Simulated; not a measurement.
# O3In3Nb3, r2SCAN: a self-consistent calculation at fixed positions

Program: an electronic-structure code (development build), plane waves with its own PAW datasets. The cell is a known structure type with other elements put in, then strained and with its atoms displaced. It was generated, and needn't be a real material.

## Input

Lengths are in Å, energies in eV and positions fractional. Keys for the starting density, mixing and convergence are left out.

```yaml
crystal:
  lattice:
    - [3.232173, 5.65626, 0.054351]
    - [-3.295824, 5.693009, 0.067135]
    - [-0.006612, 0.036279, 3.464344]
  atoms:
    - { symbol: O, position: [0.993492, 0.027636, 0.520125] }
    - { symbol: In, position: [0.27078, 0.751028, 0.026099] }
    - { symbol: In, position: [0.710842, 0.023746, 0.982959] }
    - { symbol: In, position: [0.962549, 0.274475, 0.954877] }
    - { symbol: Nb, position: [0.520095, 0.458829, 0.513145] }
    - { symbol: Nb, position: [0.430886, 0.97271, 0.466734] }
    - { symbol: Nb, position: [0.035382, 0.569888, 0.428744] }
    - { symbol: O, position: [0.323902, 0.359271, 0.979001] }
    - { symbol: O, position: [0.684181, 0.671912, 0.97055] }
kpoints:
  mp_grid: { grid: [3, 3, 5], shift: [0.0, 0.0, 0.0] }
magnetization:
  spin_polarized: false
scf:
  occupations: { method: fermi_dirac, width: 0.0727 }
  lower_state_search: "off"
hamiltonian:
  pseudopotentials: { kind: paw }
  xc: r2scan
basis:
  ecutwfc: 500
```

## Result

- Free energy: -32223.3521 eV per cell, -3580.3725 eV per atom (its zero depends on the PAW datasets)
- Energy extrapolated to zero smearing: -32223.3129 eV per cell
- Valence electrons: 96
- k-points at the start of the run: 23
- Spin: not polarised

Electrons near each atom are the smooth valence density's integral over a sphere (radii in Å: O 0.95, In 1.40, Nb 1.40). The spheres may overlap, only waves up to 11 Å⁻¹ are summed, and the values aren't ionic charges.

| Atom | Electrons |
|---|---|
| O 1 | 5.63 |
| In 2 | 12.07 |
| In 3 | 11.77 |
| In 4 | 11.75 |
| Nb 5 | 11.52 |
| Nb 6 | 11.32 |
| Nb 7 | 11.26 |
| O 8 | 5.62 |
| O 9 | 5.57 |

Long-wave Fourier components of the smooth valence density, as its integral over the cell times exp(-iG·r), in electrons:

| h k l | d, Å | Re | Im |
|---|---|---|---|
| 0 1 0 | 5.686 | -0.82 | 1.81 |
| 1 1 0 | 5.673 | 3.95 | 0.34 |
| 1 0 0 | 5.631 | -2.47 | -2.88 |
| 0 0 1 | 3.464 | 7.09 | -0.42 |
| 1 2 0 | 3.289 | -2.11 | -1.15 |
| 1 -1 0 | 3.264 | -8.31 | 11.6 |
| 2 1 0 | 3.257 | -2.05 | -8.12 |
| 1 1 1 | 2.985 | 4.06 | 2.17 |
| 0 1 1 | 2.976 | 7.54 | -0.69 |
| 1 0 1 | 2.960 | -1.27 | 4.57 |
| 1 0 -1 | 2.941 | 6.68 | 4.91 |
| 0 1 -1 | 2.940 | -2.30 | -2.62 |
| 1 1 -1 | 2.929 | -0.53 | -3.14 |
| 0 2 0 | 2.843 | 9.19 | -0.27 |

This state isn't known to be the ground state.
